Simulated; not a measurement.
# NCH3, PBEsol: a self-consistent calculation at fixed positions

Program: an electronic-structure code (development build), plane waves with its own PAW datasets. The system is an isolated atom, molecule or cluster in a periodic box.

## Input

Lengths are in Å, energies in eV and positions fractional. Keys for the starting density, mixing and convergence are left out.

```yaml
crystal:
  lattice:
    - [14.238593, 0.0, 0.0]
    - [0.0, 12.722639, 0.0]
    - [0.0, 0.0, 12.563487]
  atoms:
    - { symbol: "N", position: [0.463043922, 0.447451092, 0.546880697] }
    - { symbol: C, position: [0.533337464, 0.486449343, 0.500445609] }
    - { symbol: H, position: [0.399811866, 0.460305561, 0.526114644] }
    - { symbol: H, position: [0.521751286, 0.552548908, 0.453119303] }
    - { symbol: H, position: [0.600188134, 0.455253456, 0.52272827] }
kpoints:
  mp_grid: { grid: [1, 1, 1], shift: [0.0, 0.0, 0.0] }
magnetization:
  spin_polarized: false
scf:
  occupations: { method: fixed }
  lower_state_search: "off"
hamiltonian:
  pseudopotentials: { kind: paw }
  xc: pbesol
basis:
  ecutwfc: 420
```

## Result

- Free energy: -671.1881 eV per cell, -134.2376 eV per atom (its zero depends on the PAW datasets)
- Valence electrons: 12
- k-points at the start of the run: 1
- Spin: not polarised

Electrons near each atom are the smooth valence density's integral over a sphere (radii in Å: N 1.02, C 1.06, H 0.66). The spheres may overlap, only waves up to 11 Å⁻¹ are summed, and the values aren't ionic charges.

| Atom | Electrons |
|---|---|
| N 1 | 5.47 |
| C 2 | 4.87 |
| H 3 | 1.09 |
| H 4 | 0.93 |
| H 5 | 0.90 |

Long-wave Fourier components of the smooth valence density, as its integral over the cell times exp(-iG·r), in electrons:

| h k l | d, Å | Re | Im |
|---|---|---|---|
| 1 0 0 | 14.239 | -11.2 | -0.20 |
| 0 1 0 | 12.723 | -11.2 | -2.21 |
| 0 0 1 | 12.563 | -11.4 | 1.56 |
| 1 1 0 | 9.487 | 10.1 | 2.18 |
| 1 -1 0 | 9.487 | 10.8 | -1.90 |
| 1 0 1 | 9.421 | 11.0 | -1.29 |
| 1 0 -1 | 9.421 | 10.2 | 1.59 |
| 0 1 1 | 8.940 | 11.3 | 0.65 |
| 0 1 -1 | 8.940 | 9.98 | 3.49 |
| 1 1 1 | 7.571 | -10.6 | -0.79 |
| 1 1 -1 | 7.571 | -8.64 | -3.22 |
| 1 -1 1 | 7.571 | -9.97 | 3.23 |
| 1 -1 -1 | 7.571 | -10.5 | 0.39 |
| 2 0 0 | 7.119 | 9.07 | 0.41 |

This state isn't known to be the ground state.
